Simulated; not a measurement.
# Ni4Nd2, PBE: a self-consistent calculation at fixed positions

Program: an electronic-structure code (development build), plane waves with its own PAW datasets. The cell is a known structure type with other elements put in, then strained and with its atoms displaced. It was generated, and needn't be a real material.

## Input

Lengths are in Å, energies in eV and positions fractional. Keys for the starting density, mixing and convergence are left out.

```yaml
crystal:
  lattice:
    - [-0.122234, 3.92032, 3.767325]
    - [3.789939, 0.085912, 3.559178]
    - [3.81465, 3.736885, 0.061201]
  atoms:
    - { symbol: Ni, position: [0.632671, 0.62153, 0.634691] }
    - { symbol: Ni, position: [0.130389, 0.635851, 0.60004] }
    - { symbol: Ni, position: [0.616418, 0.596012, 0.121077] }
    - { symbol: Ni, position: [0.639024, 0.126863, 0.609613] }
    - { symbol: Nd, position: [0.00069, 0.990647, 0.007018] }
    - { symbol: Nd, position: [0.25383, 0.233725, 0.25947] }
kpoints:
  mp_grid: { grid: [4, 4, 4], shift: [0.0, 0.0, 0.0] }
magnetization:
  spin_polarized: true
scf:
  occupations: { method: fermi_dirac }
hamiltonian:
  pseudopotentials: { kind: paw }
  xc: pbe
basis:
  ecutwfc: 420
```

## Result

- Free energy: -38022.4403 eV per cell, -6337.0734 eV per atom (its zero depends on the PAW datasets)
- Energy extrapolated to zero smearing: -38022.2718 eV per cell
- Valence electrons: 100
- k-points at the start of the run: 36
- Spin: collinear
- Total spin moment of the cell: about 6.6 μB

Electrons near each atom are the smooth valence density's integral over a sphere (radii in Å: Ni 1.38, Nd 1.40). The spheres may overlap, only waves up to 11 Å⁻¹ are summed, and the values aren't ionic charges. The spin moments are the program's own, from other spheres that don't overlap.

| Atom | Electrons | Spin moment, μB |
|---|---|---|
| Ni 1 | 17.53 | -0.14 |
| Ni 2 | 17.51 | -0.13 |
| Ni 3 | 17.56 | -0.15 |
| Ni 4 | 17.55 | -0.15 |
| Nd 5 | 11.69 | 3.28 |
| Nd 6 | 11.69 | 3.25 |

Long-wave Fourier components of the smooth valence density, as the integral over the cell of the density times exp(-iG·r), in electrons:

| h k l | d, Å | Re | Im |
|---|---|---|---|
| 1 0 0 | 4.538 | -12.3 | 13.1 |
| 1 1 1 | 4.349 | -8.13 | -16.7 |
| 0 0 1 | 4.248 | -14.9 | 10.3 |
| 0 1 0 | 4.207 | -13.2 | 11.5 |
| 0 1 1 | 3.860 | -3.64 | -0.54 |
| 1 0 1 | 3.777 | -4.52 | 0.22 |
| 1 1 0 | 3.624 | 6.09 | 0.07 |
| 1 -1 0 | 2.732 | 11.4 | -3.12 |
| 2 1 1 | 2.714 | 10.9 | 4.31 |
| 1 0 -1 | 2.693 | 11.3 | 0.29 |
| 1 1 2 | 2.669 | 11.4 | 1.75 |
| 1 2 1 | 2.594 | 9.42 | 7.25 |
| 0 1 -1 | 2.526 | 9.99 | -1.01 |
| 1 -1 -1 | 2.367 | 25.1 | 17.3 |

This state isn't known to be the ground state. An open f shell has many self-consistent states, and a run often ends in a higher one.
